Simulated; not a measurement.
# TiS2Li, a composed functional: a self-consistent calculation at fixed positions

Program: an electronic-structure code (development build), plane waves with its own PAW datasets. The cell is strained, with displaced atoms. It was generated, and needn't be a real material.

## Input

Lengths are in Å, energies in eV and positions fractional. Keys for the starting density, mixing and convergence are left out.

```yaml
crystal:
  lattice:
    - [3.42334, 0.015149, -0.010057]
    - [-1.69855, 3.013889, 0.030351]
    - [-0.016818, 0.048896, 5.73403]
  atoms:
    - { symbol: Ti, position: [0.932431, 0.969419, 0.979503], spin: 1.0 }
    - { symbol: S, position: [0.362168, 0.693462, 0.302554], spin: 0.0 }
    - { symbol: S, position: [0.698381, 0.338635, 0.73044], spin: 0.0 }
    - { symbol: Li, position: [0.00272, 0.988693, 0.490161], spin: 0.0 }
kpoints:
  mp_grid: { grid: [6, 6, 3], shift: [0, 0, 0] }
magnetization:
  spin_polarized: true
scf:
  occupations: { method: gaussian, width: 0.2018 }
hamiltonian:
  pseudopotentials: { kind: paw }
  xc:
    exchange: pbe
    correlation: pbe
    exx: { coeff: 0.106, omega: 0.104 }
basis:
  ecutwfc: 420
```

## Result

- Free energy: -4513.2735 eV per cell, -1128.3184 eV per atom (its zero depends on the PAW datasets)
- Energy extrapolated to zero smearing: -4513.2644 eV per cell
- Valence electrons: 27
- k-points at the start of the run: 56
- Spin: collinear
- Total spin moment of the cell: about 1.0 μB

Electrons near each atom are the smooth valence density's integral over a sphere (radii in Å: Ti 1.40, S 1.32, Li 1.40). The spheres may overlap, only waves up to 11 Å⁻¹ are summed, and the values aren't ionic charges. The spin moments are the program's own, from other spheres that don't overlap.

| Atom | Electrons | Spin moment, μB |
|---|---|---|
| Ti 1 | 10.88 | 0.67 |
| S 2 | 5.41 | -0.02 |
| S 3 | 5.54 | -0.01 |
| Li 4 | 3.60 | 0.01 |

Long-wave Fourier components of the smooth valence density, as its integral over the cell times exp(-iG·r), in electrons:

| h k l | d, Å | Re | Im |
|---|---|---|---|
| 0 0 1 | 5.733 | 5.36 | 1.32 |
| 0 1 0 | 3.021 | 6.70 | 1.78 |
| 1 0 0 | 2.990 | 5.90 | 3.48 |
| 1 -1 0 | 2.967 | 5.91 | 1.77 |
| 0 0 2 | 2.867 | 4.13 | 3.01 |
| 0 1 1 | 2.692 | 8.59 | 0.99 |
| 1 0 1 | 2.654 | 0.81 | 4.32 |
| 0 1 -1 | 2.654 | 1.49 | 0.39 |
| 1 -1 -1 | 2.650 | 1.91 | 0.92 |
| 1 0 -1 | 2.647 | 8.43 | 1.70 |
| 1 -1 1 | 2.621 | 7.91 | 1.60 |
| 0 1 2 | 2.097 | 6.13 | 2.53 |
| 1 -1 -2 | 2.076 | 8.12 | -0.23 |
| 1 0 2 | 2.072 | 6.76 | 2.74 |

This state isn't known to be the ground state.
